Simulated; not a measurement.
# ZrSnB2O6, r2SCAN: a self-consistent calculation at fixed positions

Program: an electronic-structure code (development build), plane waves with its own PAW datasets. The cell is a known structure type with other elements put in, then strained and with its atoms displaced. It was generated, and needn't be a real material.

## Input

Lengths are in Å, energies in eV and positions fractional. Keys for the starting density, mixing and convergence are left out.

```yaml
crystal:
  lattice:
    - [2.373815, 4.150098, 0.022294]
    - [-2.359522, 4.141846, -0.006636]
    - [-2.332367, 1.387836, 5.253463]
  atoms:
    - { symbol: Zr, position: [0.988959, 0.991823, 0.011994] }
    - { symbol: Sn, position: [0.524268, 0.972558, 0.509308] }
    - { symbol: B, position: [0.255921, 0.511777, 0.724108] }
    - { symbol: B, position: [0.785998, 0.465059, 0.289846] }
    - { symbol: O, position: [0.480523, 0.18826, 0.746012] }
    - { symbol: O, position: [0.245835, 0.789553, 0.698856] }
    - { symbol: O, position: [0.926573, 0.578307, 0.69981] }
    - { symbol: O, position: [0.456133, 0.770403, 0.281547] }
    - { symbol: O, position: [0.754231, 0.167122, 0.312176] }
    - { symbol: O, position: [0.026452, 0.478253, 0.299846] }
kpoints:
  mp_grid: { grid: [5, 5, 4], shift: [0.5, 0.0, 0.0] }
magnetization:
  spin_polarized: false
scf:
  occupations: { method: fermi_dirac, width: 0.141 }
  lower_state_search: "off"
hamiltonian:
  pseudopotentials: { kind: paw }
  xc: r2scan
basis:
  ecutwfc: 500
```

## Result

- Free energy: -13961.2952 eV per cell, -1396.1295 eV per atom (its zero depends on the PAW datasets)
- Energy extrapolated to zero smearing: -13961.1067 eV per cell
- Valence electrons: 68
- k-points at the start of the run: 51
- Spin: not polarised

Electrons near each atom are the smooth valence density's integral over a sphere (radii in Å: Zr 1.40, Sn 1.40, B 1.15, O 0.95). The spheres may overlap, only waves up to 11 Å⁻¹ are summed, and the values aren't ionic charges.

| Atom | Electrons |
|---|---|
| Zr 1 | 9.96 |
| Sn 2 | 13.38 |
| B 3 | 6.06 |
| B 4 | 5.61 |
| O 5 | 6.04 |
| O 6 | 6.08 |
| O 7 | 6.05 |
| O 8 | 5.89 |
| O 9 | 5.97 |
| O 10 | 6.12 |

Long-wave Fourier components of the smooth valence density, as its integral over the cell times exp(-iG·r), in electrons:

| h k l | d, Å | Re | Im |
|---|---|---|---|
| 0 0 1 | 5.265 | -11.4 | 0.25 |
| 1 1 0 | 4.006 | -4.46 | 1.75 |
| 1 0 0 | 3.996 | -1.75 | 1.39 |
| 0 1 1 | 3.964 | -2.55 | -1.98 |
| 1 1 1 | 3.676 | 7.31 | -2.15 |
| 0 1 0 | 3.655 | 10.1 | 4.31 |
| 1 0 -1 | 3.632 | 5.62 | 0.63 |
| 1 0 1 | 2.868 | 18.6 | -3.03 |
| 1 1 -1 | 2.854 | 20.4 | 4.13 |
| 0 1 2 | 2.833 | 22.2 | -1.24 |
| 0 0 2 | 2.632 | -10.4 | 0.31 |
| 1 1 2 | 2.517 | 0.71 | 0.22 |
| 0 1 -1 | 2.514 | 1.33 | -2.43 |
| 1 0 -2 | 2.491 | 2.93 | 3.28 |

This state isn't known to be the ground state.
